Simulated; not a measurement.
# Ir3ScB, PBE0: a self-consistent calculation at fixed positions

Program: an electronic-structure code (development build), plane waves with its own PAW datasets. The cell is strained, with displaced atoms. It was generated, and needn't be a real material.

## Input

Lengths are in Å, energies in eV and positions fractional. Keys for the starting density, mixing and convergence are left out.

```yaml
crystal:
  lattice:
    - [3.920592, -0.078671, 0.071727]
    - [-0.078671, 4.15577, -0.040843]
    - [0.071727, -0.040843, 3.992981]
  atoms:
    - { symbol: Ir, position: [0.985618, 0.490997, 0.558638] }
    - { symbol: Ir, position: [0.495811, 0.99189, 0.452254] }
    - { symbol: Ir, position: [0.501214, 0.493751, 0.02694] }
    - { symbol: Sc, position: [0.020488, 0.970353, 0.999865] }
    - { symbol: B, position: [0.498294, 0.501108, 0.506975] }
kpoints:
  mp_grid: { grid: [3, 3, 3], shift: [0, 0, 0] }
magnetization:
  spin_polarized: false
scf:
  occupations: { method: gaussian, width: 0.0331 }
hamiltonian:
  pseudopotentials: { kind: paw }
  xc: pbe0
basis:
  ecutwfc: 420
```

## Result

The hybrid ran on the mesh above. Its free energy and density were then corrected to a 5×4×5 mesh, by adding the change that a PBE run showed between the two meshes.

- Free energy: -38097.6290 eV per cell, -7619.5258 eV per atom (its zero depends on the PAW datasets)
- Valence electrons: 65
- k-points at the start of the run: 14
- Spin: not polarised

Electrons near each atom are the smooth valence density's integral over a sphere (radii in Å: Ir 1.40, Sc 1.40, B 1.15). The spheres may overlap, only waves up to 11 Å⁻¹ are summed, and the values aren't ionic charges.

| Atom | Electrons |
|---|---|
| Ir 1 | 16.56 |
| Ir 2 | 16.40 |
| Ir 3 | 16.57 |
| Sc 4 | 9.83 |
| B 5 | 4.30 |

Long-wave Fourier components of the smooth valence density, as its integral over the cell times exp(-iG·r), in electrons:

| h k l | d, Å | Re | Im |
|---|---|---|---|
| 0 1 0 | 4.153 | -6.86 | 0.94 |
| 0 0 1 | 3.990 | -5.34 | -1.22 |
| 1 0 0 | 3.917 | -6.58 | -0.13 |
| 1 -1 0 | 2.906 | -2.58 | -2.44 |
| 0 1 -1 | 2.905 | -2.72 | 5.55 |
| 0 1 1 | 2.850 | -2.14 | -3.88 |
| 1 0 1 | 2.846 | -2.26 | 6.50 |
| 1 1 0 | 2.796 | -2.08 | -1.46 |
| 1 0 -1 | 2.747 | -1.45 | -8.68 |
| 1 -1 1 | 2.395 | 25.7 | -3.60 |
| 1 -1 -1 | 2.306 | 24.2 | -0.11 |
| 1 1 1 | 2.304 | 24.7 | 0.39 |
| 1 1 -1 | 2.276 | 23.8 | 3.60 |
| 0 2 0 | 2.076 | 22.7 | 3.30 |

This state isn't known to be the ground state.
